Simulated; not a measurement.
# O2, PBE: a self-consistent calculation at fixed positions

Program: an electronic-structure code (development build), plane waves with its own PAW datasets. The system is an isolated atom, molecule or cluster in a periodic box.

## Input

Lengths are in Å, energies in eV and positions fractional. Keys for the starting density, mixing and convergence are left out.

```yaml
crystal:
  lattice:
    - [7.802098, 0.0, 0.0]
    - [0.0, 10.577978, 0.0]
    - [0.0, 0.0, 8.333831]
  atoms:
    - { symbol: O, position: [0.392551, 0.098944, 0.563577] }
    - { symbol: O, position: [0.306537, 0.250749, 0.569533] }
kpoints:
  mp_grid: { grid: [1, 1, 1], shift: [0.0, 0.0, 0.0] }
magnetization:
  spin_polarized: false
scf:
  occupations: { method: fermi_dirac }
  lower_state_search: "off"
hamiltonian:
  pseudopotentials: { kind: paw }
  xc: pbe
basis:
  ecutwfc: 420
```

## Result

- Free energy: -1125.6173 eV per cell, -562.8086 eV per atom (its zero depends on the PAW datasets)
- Energy extrapolated to zero smearing: -1125.4787 eV per cell
- Valence electrons: 12
- k-points at the start of the run: 1
- Spin: not polarised

Electrons near each atom are the smooth valence density's integral over a sphere (radii in Å: O 0.95). The spheres may overlap, only waves up to 11 Å⁻¹ are summed, and the values aren't ionic charges.

| Atom | Electrons |
|---|---|
| O 1 | 5.08 |
| O 2 | 5.08 |

Long-wave Fourier components of the smooth valence density, as its integral over the cell times exp(-iG·r), in electrons:

| h k l | d, Å | Re | Im |
|---|---|---|---|
| 0 1 0 | 10.578 | 4.71 | -9.22 |
| 0 0 1 | 8.334 | -10.4 | 4.62 |
| 1 0 0 | 7.802 | -6.39 | -8.85 |
| 0 1 1 | 6.546 | -0.53 | 9.73 |
| 0 1 -1 | 6.546 | -7.72 | 6.24 |
| 1 1 0 | 6.279 | -10.6 | 1.64 |
| 1 -1 0 | 6.279 | 3.69 | -7.21 |
| 1 0 1 | 5.696 | 9.01 | 5.24 |
| 1 0 -1 | 5.696 | 2.12 | 10.1 |
| 0 2 0 | 5.289 | -3.63 | -5.01 |
| 1 1 1 | 5.015 | 8.55 | -5.50 |
| 1 1 -1 | 5.015 | 9.89 | 2.68 |
| 1 -1 1 | 5.015 | -0.43 | 7.82 |
| 1 -1 -1 | 5.015 | -5.89 | 4.76 |

This state isn't known to be the ground state.
